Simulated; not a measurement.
# O6Pu4, a composed functional: a self-consistent calculation at fixed positions

Program: an electronic-structure code (development build), plane waves with its own PAW datasets. The cell matches entry 1539160 of the Crystallography Open Database, at 1.042 times its volume per atom.

## Input

Lengths are in Å, energies in eV and positions fractional. Keys for the starting density, mixing and convergence are left out.

```yaml
crystal:
  lattice:
    - [3.892721, 0.0, 0.0]
    - [-1.94636, 3.371197, 0.0]
    - [0.0, 0.0, 12.077572]
  atoms:
    - { symbol: O, position: [0.3333, 0.6667, 0.315] }
    - { symbol: O, position: [0.3333, 0.6667, 0.815] }
    - { symbol: O, position: [0.6667, 0.3333, 0.185] }
    - { symbol: O, position: [0.6667, 0.3333, 0.685] }
    - { symbol: O, position: [0.0, 0.0, 0.0] }
    - { symbol: O, position: [0.0, 0.0, 0.5] }
    - { symbol: Pu, position: [0.3333, 0.6667, 0.1175], spin: 5.0 }
    - { symbol: Pu, position: [0.3333, 0.6667, 0.6175], spin: 5.0 }
    - { symbol: Pu, position: [0.6667, 0.3333, 0.3825], spin: 5.0 }
    - { symbol: Pu, position: [0.6667, 0.3333, 0.8825], spin: 5.0 }
kpoints:
  mp_grid: { grid: [5, 5, 2], shift: [0.0, 0.0, 0.5] }
magnetization:
  spin_polarized: true
scf:
  occupations: { method: cold, width: 0.2328 }
hamiltonian:
  pseudopotentials: { kind: paw }
  xc: { exchange: { b88: 0.87, rpbe: 0.13 }, correlation: pbe }
basis:
  ecutwfc: 420
```

## Result

- Free energy: -63913.7372 eV per cell, -6391.3737 eV per atom (its zero depends on the PAW datasets)
- Energy extrapolated to zero smearing: -63913.7817 eV per cell
- Valence electrons: 100
- k-points at the start of the run: 15
- Spin: collinear
- Total spin moment of the cell: about 20.0 μB

Electrons near each atom are the smooth valence density's integral over a sphere (radii in Å: O 0.95, Pu 1.40). The spheres may overlap, only waves up to 11 Å⁻¹ are summed, and the values aren't ionic charges. The spin moments are the program's own, from other spheres that don't overlap.

| Atom | Electrons | Spin moment, μB |
|---|---|---|
| O 1 | 5.67 | -0.09 |
| O 2 | 5.67 | -0.09 |
| O 3 | 5.67 | -0.09 |
| O 4 | 5.67 | -0.09 |
| O 5 | 5.57 | -0.10 |
| O 6 | 5.57 | -0.10 |
| Pu 7 | 13.25 | 4.39 |
| Pu 8 | 13.25 | 4.39 |
| Pu 9 | 13.25 | 4.39 |
| Pu 10 | 13.25 | 4.39 |

Long-wave Fourier components of the smooth valence density, as the integral over the cell of the density times exp(-iG·r), in electrons:

| h k l | d, Å | Re | Im |
|---|---|---|---|
| 0 0 2 | 6.039 | 0.64 | 0.00 |
| 0 1 0 | 3.371 | -17.2 | 0.00 |
| 1 0 0 | 3.371 | -17.2 | 0.00 |
| 1 -1 0 | 3.371 | -17.3 | 0.00 |
| 0 0 4 | 3.019 | -21.9 | 0.00 |
| 0 1 2 | 2.944 | 27.7 | 0.00 |
| 0 1 -2 | 2.944 | -0.20 | 0.00 |
| 1 0 2 | 2.944 | -0.20 | 0.00 |
| 1 0 -2 | 2.944 | 27.7 | 0.00 |
| 1 -1 2 | 2.944 | 27.6 | 0.00 |
| 1 -1 -2 | 2.944 | -0.20 | 0.00 |
| 0 1 4 | 2.249 | 32.0 | 0.00 |
| 0 1 -4 | 2.249 | 1.33 | 0.00 |
| 1 0 4 | 2.249 | 1.33 | 0.00 |

This state isn't known to be the ground state. An open f shell has many self-consistent states, and a run often ends in a higher one.
